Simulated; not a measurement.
# Be2Cu, PBE: a self-consistent calculation at fixed positions

Program: an electronic-structure code (development build), plane waves with its own PAW datasets. The cell is a crystal's, with a point defect. It was generated, and needn't be a real material.

## Input

Lengths are in Å, energies in eV and positions fractional. Keys for the starting density, mixing and convergence are left out.

```yaml
crystal:
  lattice:
    - [5.404624, 0.000149, -0.005437]
    - [7.4e-05, 2.698509, 0.001306]
    - [-0.002718, 0.001306, 2.695568]
  atoms:
    - { symbol: Be, position: [0.983008, 0.003153, 0.05037] }
    - { symbol: Be, position: [0.474567, 0.054879, 0.05043] }
    - { symbol: Cu, position: [0.244717, 0.523242, 0.512006] }
kpoints:
  mp_grid: { grid: [4, 7, 7], shift: [0.5, 0.0, 0.5] }
magnetization:
  spin_polarized: false
scf:
  occupations: { method: gaussian, width: 0.1992 }
  lower_state_search: "off"
hamiltonian:
  pseudopotentials: { kind: paw }
  xc: pbe
basis:
  ecutwfc: 420
```

## Result

- Free energy: -6809.2328 eV per cell, -2269.7443 eV per atom (its zero depends on the PAW datasets)
- Energy extrapolated to zero smearing: -6809.2205 eV per cell
- Valence electrons: 23
- k-points at the start of the run: 98
- Spin: not polarised

Electrons near each atom are the smooth valence density's integral over a sphere (radii in Å: Be 1.31, Cu 1.40). The spheres may overlap, only waves up to 11 Å⁻¹ are summed, and the values aren't ionic charges.

| Atom | Electrons |
|---|---|
| Be 1 | 1.66 |
| Be 2 | 1.81 |
| Cu 3 | 19.03 |

Long-wave Fourier components of the smooth valence density, as the integral over the cell of the density times exp(-iG·r), in electrons:

| h k l | d, Å | Re | Im |
|---|---|---|---|
| 1 0 0 | 5.405 | 0.57 | -17.4 |
| 2 0 0 | 2.702 | -13.0 | -0.70 |
| 0 1 0 | 2.699 | -13.0 | 1.88 |
| 0 0 1 | 2.696 | -13.2 | 0.81 |
| 1 1 0 | 2.414 | 1.43 | 12.8 |
| 1 -1 0 | 2.414 | -2.24 | 12.5 |
| 1 0 -1 | 2.414 | -1.33 | 12.7 |
| 1 0 1 | 2.410 | 0.49 | 12.8 |
| 2 0 -1 | 1.910 | 10.8 | 1.54 |
| 2 1 0 | 1.909 | 10.9 | -0.86 |
| 2 -1 0 | 1.909 | 10.6 | 2.28 |
| 0 1 1 | 1.908 | 10.5 | -2.36 |
| 2 0 1 | 1.907 | 10.9 | -0.10 |
| 0 1 -1 | 1.906 | 10.8 | -0.77 |

This state isn't known to be the ground state.
